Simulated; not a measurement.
# Sm4Re4La2, PBE: a self-consistent calculation at fixed positions

Program: an electronic-structure code (development build), plane waves with its own PAW datasets. The cell is disordered. It was generated, and needn't be a real material.

## Input

Lengths are in Å, energies in eV and positions fractional. Keys for the starting density, mixing and convergence are left out.

```yaml
crystal:
  lattice:
    - [6.414215, 0.287911, -0.244729]
    - [0.349866, 6.736163, -3.0e-06]
    - [-0.684623, -0.481754, 6.010152]
  atoms:
    - { symbol: Sm, position: [0.086063, 0.07107, 0.177353] }
    - { symbol: Sm, position: [0.171085, 0.185188, 0.68995] }
    - { symbol: Re, position: [0.66362, 0.154454, 0.93737] }
    - { symbol: Re, position: [0.33271, 0.829085, 0.908491] }
    - { symbol: Re, position: [0.041733, 0.591441, 0.398571] }
    - { symbol: Re, position: [0.436213, 0.795405, 0.341329] }
    - { symbol: La, position: [0.512032, 0.497943, 0.6731] }
    - { symbol: La, position: [0.699344, 0.115877, 0.423901] }
    - { symbol: Sm, position: [0.880665, 0.792298, 0.779559] }
    - { symbol: Sm, position: [0.356449, 0.417301, 0.133393] }
kpoints:
  mp_grid: { grid: [3, 3, 3], shift: [0.0, 0.5, 0.0] }
magnetization:
  spin_polarized: false
scf:
  occupations: { method: fermi_dirac }
  lower_state_search: "off"
hamiltonian:
  pseudopotentials: { kind: paw }
  xc: pbe
basis:
  ecutwfc: 420
```

## Result

- Free energy: -88924.4623 eV per cell, -8892.4462 eV per atom (its zero depends on the PAW datasets)
- Energy extrapolated to zero smearing: -88923.1648 eV per cell
- Valence electrons: 146
- k-points at the start of the run: 14
- Spin: not polarised

Electrons near each atom are the smooth valence density's integral over a sphere (radii in Å: Sm 1.40, Re 1.40, La 1.40). The spheres may overlap, only waves up to 11 Å⁻¹ are summed, and the values aren't ionic charges.

| Atom | Electrons |
|---|---|
| Sm 1 | 14.04 |
| Sm 2 | 13.88 |
| Re 3 | 13.58 |
| Re 4 | 13.60 |
| Re 5 | 13.23 |
| Re 6 | 13.55 |
| La 7 | 8.59 |
| La 8 | 8.53 |
| Sm 9 | 13.91 |
| Sm 10 | 14.04 |

Long-wave Fourier components of the smooth valence density, as its integral over the cell times exp(-iG·r), in electrons:

| h k l | d, Å | Re | Im |
|---|---|---|---|
| 0 1 0 | 6.697 | 13.7 | 2.41 |
| 1 0 0 | 6.326 | -4.15 | -20.2 |
| 0 0 1 | 5.981 | 6.51 | 0.62 |
| 1 1 0 | 4.806 | 9.97 | 7.03 |
| 1 0 -1 | 4.705 | 2.81 | -6.13 |
| 0 1 -1 | 4.628 | 13.0 | -12.8 |
| 1 -1 0 | 4.416 | 4.47 | 7.05 |
| 0 1 1 | 4.310 | 10.6 | -1.58 |
| 1 1 -1 | 4.085 | 16.3 | 10.0 |
| 1 0 1 | 4.058 | -20.1 | -1.44 |
| 1 -1 -1 | 3.650 | -8.57 | -12.8 |
| 1 1 1 | 3.480 | 11.2 | -1.54 |
| 1 -1 1 | 3.462 | 15.6 | 7.46 |
| 0 2 0 | 3.348 | -10.8 | -10.2 |

This state isn't known to be the ground state.
